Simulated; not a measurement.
# Ga10Mn4, r2SCAN: a self-consistent calculation at fixed positions

Program: an electronic-structure code (development build), plane waves with its own PAW datasets. The cell is a slab in vacuum. It was generated, and needn't be a real material.

## Input

Lengths are in Å, energies in eV and positions fractional. Keys for the starting density, mixing and convergence are left out.

```yaml
crystal:
  lattice:
    - [2.883746, 0.0, 0.0]
    - [0.230749, -8.909871, 0.0]
    - [0.0, 0.0, 25.01634667]
  atoms:
    - { symbol: Ga, position: [0.984797, 0.011906, 0.63551839] }
    - { symbol: Ga, position: [0.964641, 0.503041, 0.46334133] }
    - { symbol: Ga, position: [0.988681, 0.077063, 0.52589316] }
    - { symbol: Ga, position: [0.056798, 0.208579, 0.43772523] }
    - { symbol: Ga, position: [0.066691, 0.948322, 0.38479707] }
    - { symbol: Ga, position: [0.95191, 0.802189, 0.48210177] }
    - { symbol: Ga, position: [0.982827, 0.442517, 0.35115694] }
    - { symbol: Ga, position: [0.948349, 0.316242, 0.61070534] }
    - { symbol: Ga, position: [0.987954, 0.581223, 0.56373021] }
    - { symbol: Ga, position: [0.907861, 0.722916, 0.66022217] }
    - { symbol: Mn, position: [0.42243, 0.189513, 0.33977783] }
    - { symbol: Mn, position: [0.420116, 0.67552, 0.40048238] }
    - { symbol: Mn, position: [0.450026, 0.81709, 0.57797366] }
    - { symbol: Mn, position: [0.465523, 0.317089, 0.51955023] }
kpoints:
  mp_grid: { grid: [6, 2, 1], shift: [0.5, 0.5, 0.0] }
magnetization:
  spin_polarized: false
scf:
  occupations: { method: cold, width: 0.1701 }
  lower_state_search: "off"
hamiltonian:
  pseudopotentials: { kind: paw }
  xc: r2scan
efield:
  axis: 3
  dipole_correction: true
basis:
  ecutwfc: 500
```

## Result

- Free energy: -53509.2486 eV per cell, -3822.0892 eV per atom (its zero depends on the PAW datasets)
- Energy extrapolated to zero smearing: -53509.2543 eV per cell
- Valence electrons: 190
- k-points at the start of the run: 6
- Spin: not polarised

Electrons near each atom are the smooth valence density's integral over a sphere (radii in Å: Ga 1.40, Mn 1.40). The spheres may overlap, only waves up to 11 Å⁻¹ are summed, and the values aren't ionic charges.

| Atom | Electrons |
|---|---|
| Ga 1 | 11.88 |
| Ga 2 | 12.17 |
| Ga 3 | 12.07 |
| Ga 4 | 12.09 |
| Ga 5 | 11.90 |
| Ga 6 | 11.99 |
| Ga 7 | 11.85 |
| Ga 8 | 11.87 |
| Ga 9 | 12.09 |
| Ga 10 | 11.86 |
| Mn 11 | 14.12 |
| Mn 12 | 14.27 |
| Mn 13 | 14.47 |
| Mn 14 | 14.56 |

Long-wave Fourier components of the smooth valence density, as its integral over the cell times exp(-iG·r), in electrons:

| h k l | d, Å | Re | Im |
|---|---|---|---|
| 0 0 1 | 25.016 | -153 | -4.72 |
| 0 0 2 | 12.508 | 67.1 | 3.88 |
| 0 1 0 | 8.910 | -0.86 | -0.70 |
| 0 1 1 | 8.393 | -13.8 | 5.75 |
| 0 1 -1 | 8.393 | 18.2 | -5.93 |
| 0 0 3 | 8.339 | 9.56 | 2.74 |
| 0 1 2 | 7.257 | 9.18 | -6.69 |
| 0 1 -2 | 7.257 | -20.0 | 8.35 |
| 0 0 4 | 6.254 | -36.8 | -9.86 |
| 0 1 3 | 6.088 | 10.8 | 5.70 |
| 0 1 -3 | 6.088 | 5.11 | -2.55 |
| 0 1 4 | 5.119 | -25.0 | -6.99 |
| 0 1 -4 | 5.119 | 10.1 | -9.23 |
| 0 0 5 | 5.003 | 17.8 | 11.7 |

This state isn't known to be the ground state.
